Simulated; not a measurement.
# SiCaGa, r2SCAN: a self-consistent calculation at fixed positions

Program: an electronic-structure code (development build), plane waves with its own PAW datasets. The cell is a known structure type with other elements put in, at an estimated volume. It was generated, and needn't be a real material.

## Input

Lengths are in Å, energies in eV and positions fractional. Keys for the starting density, mixing and convergence are left out.

```yaml
crystal:
  lattice:
    - [0.0, 3.38883, 3.38883]
    - [3.38883, 0.0, 3.38883]
    - [3.38883, 3.38883, 0.0]
  atoms:
    - { symbol: Si, position: [0.5, 0.5, 0.5] }
    - { symbol: Ca, position: [0.0, 0.0, 0.0] }
    - { symbol: Ga, position: [0.25, 0.25, 0.25] }
kpoints:
  mp_grid: { grid: [5, 5, 5], shift: [0.0, 0.0, 0.0] }
magnetization:
  spin_polarized: false
scf:
  occupations: { method: fermi_dirac }
  lower_state_search: "off"
hamiltonian:
  pseudopotentials: { kind: paw }
  xc: r2scan
basis:
  ecutwfc: 500
```

## Result

- Free energy: -6251.2514 eV per cell, -2083.7505 eV per atom (its zero depends on the PAW datasets)
- Energy extrapolated to zero smearing: -6251.2276 eV per cell
- Valence electrons: 27
- k-points at the start of the run: 10
- Spin: not polarised

Electrons near each atom are the smooth valence density's integral over a sphere (radii in Å: Si 1.40, Ca 1.40, Ga 1.40). The spheres may overlap, only waves up to 11 Å⁻¹ are summed, and the values aren't ionic charges.

| Atom | Electrons |
|---|---|
| Si 1 | 2.86 |
| Ca 2 | 8.37 |
| Ga 3 | 11.98 |

Long-wave Fourier components of the smooth valence density, as the integral over the cell of the density times exp(-iG·r), in electrons:

| h k l | d, Å | Re | Im |
|---|---|---|---|
| 0 1 0 | 3.913 | 4.83 | -10.3 |
| 1 0 0 | 3.913 | 4.83 | -10.3 |
| 0 0 1 | 3.913 | 4.83 | -10.3 |
| 1 1 1 | 3.913 | 4.83 | 10.3 |
| 1 1 0 | 3.389 | -2.18 | 0.00 |
| 0 1 1 | 3.389 | -2.18 | 0.00 |
| 1 0 1 | 3.389 | -2.18 | 0.00 |
| 1 -1 0 | 2.396 | 12.7 | 0.00 |
| 0 1 -1 | 2.396 | 12.7 | 0.00 |
| 1 0 -1 | 2.396 | 12.7 | 0.00 |
| 1 2 1 | 2.396 | 12.7 | 0.00 |
| 2 1 1 | 2.396 | 12.7 | 0.00 |
| 1 1 2 | 2.396 | 12.7 | 0.00 |
| 0 2 1 | 2.043 | 3.75 | 6.98 |

This state isn't known to be the ground state.
